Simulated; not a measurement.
# Ca2Al2F8O4, PBE: a self-consistent calculation at fixed positions

Program: an electronic-structure code (development build), plane waves with its own PAW datasets. The cell is disordered. It was generated, and needn't be a real material.

## Input

Lengths are in Å, energies in eV and positions fractional. Keys for the starting density, mixing and convergence are left out.

```yaml
crystal:
  lattice:
    - [5.849752, 0.902054, 0.143114]
    - [-0.426212, 5.929948, 0.011219]
    - [-0.930166, -0.939648, 6.580618]
  atoms:
    - { symbol: Ca, position: [0.49388, 0.891539, 0.429401] }
    - { symbol: Ca, position: [0.021942, 0.519761, 0.423401] }
    - { symbol: Al, position: [0.410998, 0.319484, 0.132004] }
    - { symbol: Al, position: [0.015075, 0.645828, 0.911379] }
    - { symbol: F, position: [0.232025, 0.973254, 0.014034] }
    - { symbol: F, position: [0.475005, 0.361459, 0.523255] }
    - { symbol: F, position: [0.759864, 0.845795, 0.119596] }
    - { symbol: F, position: [0.774244, 0.148083, 0.252701] }
    - { symbol: F, position: [0.756793, 0.233853, 0.902711] }
    - { symbol: F, position: [0.714216, 0.527608, 0.068529] }
    - { symbol: F, position: [0.036857, 0.939569, 0.272547] }
    - { symbol: F, position: [0.989688, 0.088681, 0.547765] }
    - { symbol: O, position: [0.30261, 0.256245, 0.761792] }
    - { symbol: O, position: [0.343885, 0.709184, 0.755616] }
    - { symbol: O, position: [0.64033, 0.509331, 0.771373] }
    - { symbol: O, position: [0.601299, 0.92189, 0.859718] }
kpoints:
  mp_grid: { grid: [3, 3, 3], shift: [0.5, 0.5, 0.5] }
magnetization:
  spin_polarized: false
scf:
  occupations: { method: fermi_dirac }
  lower_state_search: "off"
hamiltonian:
  pseudopotentials: { kind: paw }
  xc: pbe
basis:
  ecutwfc: 420
```

## Result

- Free energy: -13420.4782 eV per cell, -838.7799 eV per atom (its zero depends on the PAW datasets)
- Energy extrapolated to zero smearing: -13420.2420 eV per cell
- Valence electrons: 106
- k-points at the start of the run: 14
- Spin: not polarised

Electrons near each atom are the smooth valence density's integral over a sphere (radii in Å: Ca 1.40, Al 1.40, F 0.96, O 0.95). The spheres may overlap, only waves up to 11 Å⁻¹ are summed, and the values aren't ionic charges.

| Atom | Electrons |
|---|---|
| Ca 1 | 8.15 |
| Ca 2 | 8.20 |
| Al 3 | 1.47 |
| Al 4 | 1.42 |
| F 5 | 6.58 |
| F 6 | 6.56 |
| F 7 | 6.57 |
| F 8 | 6.61 |
| F 9 | 6.48 |
| F 10 | 6.61 |
| F 11 | 6.58 |
| F 12 | 6.52 |
| O 13 | 5.21 |
| O 14 | 5.26 |
| O 15 | 5.18 |
| O 16 | 5.16 |

Long-wave Fourier components of the smooth valence density, as its integral over the cell times exp(-iG·r), in electrons:

| h k l | d, Å | Re | Im |
|---|---|---|---|
| 0 0 1 | 6.604 | 2.06 | -0.95 |
| 0 1 0 | 5.884 | 10.2 | -2.00 |
| 1 0 0 | 5.854 | -5.09 | 12.4 |
| 1 0 -1 | 4.683 | -13.2 | 28.0 |
| 0 1 -1 | 4.677 | -1.46 | 15.9 |
| 1 1 0 | 4.292 | 9.33 | -5.82 |
| 0 1 1 | 4.156 | 9.77 | -5.39 |
| 1 0 1 | 4.131 | 5.72 | -3.38 |
| 1 -1 0 | 4.021 | 2.18 | -1.02 |
| 1 1 -1 | 3.934 | -4.65 | -8.53 |
| 1 -1 -1 | 3.443 | 1.85 | -9.76 |
| 1 -1 1 | 3.426 | -0.84 | -7.26 |
| 1 1 1 | 3.337 | 5.89 | -6.47 |
| 0 0 2 | 3.302 | 3.45 | 7.22 |

This state isn't known to be the ground state.
